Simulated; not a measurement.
# Pt2Si2Ho, a composed functional: a self-consistent calculation at fixed positions

Program: an electronic-structure code (development build), plane waves with its own PAW datasets. The cell is a known structure type with other elements put in, at an estimated volume. It was generated, and needn't be a real material.

## Input

Lengths are in Å, energies in eV and positions fractional. Keys for the starting density, mixing and convergence are left out.

```yaml
crystal:
  lattice:
    - [0.0, 4.22075904, 0.0]
    - [4.22075904, 0.0, 0.0]
    - [2.11038002, 2.11038002, -5.08418883]
  atoms:
    - { symbol: Pt, position: [0.75, 0.25, 0.5] }
    - { symbol: Pt, position: [0.25, 0.75, 0.5] }
    - { symbol: Si, position: [0.3887, 0.3887, 0.2226] }
    - { symbol: Si, position: [0.6113, 0.6113, 0.7774] }
    - { symbol: Ho, position: [0.0, 0.0, 0.0] }
kpoints:
  mp_grid: { grid: [5, 5, 4], shift: [0.5, 0.5, 0.5] }
magnetization:
  spin_polarized: false
scf:
  occupations: { method: fermi_dirac, width: 0.0223 }
  lower_state_search: standard
hamiltonian:
  pseudopotentials: { kind: paw }
  xc: { exchange: r2scan, correlation: pbe }
basis:
  ecutwfc: 500
```

## Result

- Free energy: -37678.5729 eV per cell, -7535.7146 eV per atom (its zero depends on the PAW datasets)
- Energy extrapolated to zero smearing: -37678.5504 eV per cell
- Valence electrons: 65
- k-points at the start of the run: 50 (the crystal's symmetry wasn't imposed)
- Spin: not polarised

Electrons near each atom are the smooth valence density's integral over a sphere (radii in Å: Pt 1.40, Si 1.40, Ho 1.40). The spheres may overlap, only waves up to 11 Å⁻¹ are summed, and the values aren't ionic charges.

| Atom | Electrons |
|---|---|
| Pt 1 | 17.08 |
| Pt 2 | 17.08 |
| Si 3 | 3.69 |
| Si 4 | 3.69 |
| Ho 5 | 18.81 |

Long-wave Fourier components of the smooth valence density, as its integral over the cell times exp(-iG·r), in electrons:

| h k l | d, Å | Re | Im |
|---|---|---|---|
| 0 0 1 | 5.084 | -11.5 | 0.00 |
| 0 1 1 | 3.898 | 12.8 | 0.00 |
| 1 0 1 | 3.898 | 12.8 | 0.00 |
| 0 1 0 | 3.898 | 12.8 | 0.00 |
| 1 0 0 | 3.898 | 12.8 | 0.00 |
| 1 -1 0 | 2.985 | -6.17 | 0.00 |
| 1 1 1 | 2.985 | -6.17 | 0.00 |
| 0 1 2 | 2.643 | 12.9 | 0.00 |
| 1 0 2 | 2.643 | 12.9 | 0.00 |
| 0 1 -1 | 2.643 | 12.9 | 0.00 |
| 1 0 -1 | 2.643 | 12.9 | 0.00 |
| 1 1 2 | 2.574 | 30.8 | 0.00 |
| 1 -1 1 | 2.574 | 30.8 | 0.00 |
| 1 -1 -1 | 2.574 | 30.8 | 0.00 |

This state isn't known to be the ground state.
